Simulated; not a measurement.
# Ga2CdS4, PBE: a self-consistent calculation at fixed positions

Program: an electronic-structure code (development build), plane waves with its own PAW datasets. The cell is strained, with displaced atoms. It was generated, and needn't be a real material.

## Input

Lengths are in Å, energies in eV and positions fractional. Keys for the starting density, mixing and convergence are left out.

```yaml
crystal:
  lattice:
    - [0.022446, 5.457233, -0.005071]
    - [5.424344, 0.022446, -0.011491]
    - [2.733776, 2.74442, -4.899925]
  atoms:
    - { symbol: Ga, position: [0.445335, 0.50107, 0.009016] }
    - { symbol: Ga, position: [0.747843, 0.280554, 0.526555] }
    - { symbol: Cd, position: [0.992978, 0.019789, 0.995732] }
    - { symbol: S, position: [0.389896, 0.379822, 0.757997] }
    - { symbol: S, position: [0.543036, 0.07494, 0.327793] }
    - { symbol: S, position: [0.900948, 0.851905, 0.75627] }
    - { symbol: S, position: [0.134354, 0.619994, 0.244356] }
kpoints:
  mp_grid: { grid: [4, 4, 4], shift: [0.0, 0.0, 0.5] }
magnetization:
  spin_polarized: false
scf:
  occupations: { method: fermi_dirac }
  lower_state_search: "off"
hamiltonian:
  pseudopotentials: { kind: paw }
  xc: pbe
basis:
  ecutwfc: 420
```

## Result

- Free energy: -19430.9516 eV per cell, -2775.8502 eV per atom (its zero depends on the PAW datasets)
- Energy extrapolated to zero smearing: -19430.9516 eV per cell
- Valence electrons: 70
- k-points at the start of the run: 32
- Spin: not polarised

Electrons near each atom are the smooth valence density's integral over a sphere (radii in Å: Ga 1.40, Cd 1.40, S 1.32). The spheres may overlap, only waves up to 11 Å⁻¹ are summed, and the values aren't ionic charges.

| Atom | Electrons |
|---|---|
| Ga 1 | 12.63 |
| Ga 2 | 12.36 |
| Cd 3 | 19.10 |
| S 4 | 5.76 |
| S 5 | 5.26 |
| S 6 | 5.38 |
| S 7 | 5.70 |

Long-wave Fourier components of the smooth valence density, as the integral over the cell of the density times exp(-iG·r), in electrons:

| h k l | d, Å | Re | Im |
|---|---|---|---|
| 0 0 1 | 4.892 | 15.4 | 2.10 |
| 1 0 1 | 4.769 | 4.64 | -12.2 |
| 1 0 0 | 4.762 | 5.15 | 5.64 |
| 0 1 1 | 4.752 | 8.24 | 9.42 |
| 0 1 0 | 4.735 | 3.84 | -11.1 |
| 1 1 1 | 3.863 | 15.4 | 7.49 |
| 1 -1 0 | 3.831 | 14.6 | 2.26 |
| 1 1 2 | 3.038 | 29.2 | -13.5 |
| 1 1 0 | 3.025 | 29.5 | 10.3 |
| 1 -1 -1 | 3.019 | 30.7 | -1.34 |
| 1 -1 1 | 3.014 | 33.1 | 16.0 |
| 1 0 2 | 2.802 | 6.10 | 6.99 |
| 0 1 2 | 2.800 | 1.74 | -6.76 |
| 1 0 -1 | 2.797 | 8.49 | -12.4 |

This state isn't known to be the ground state.
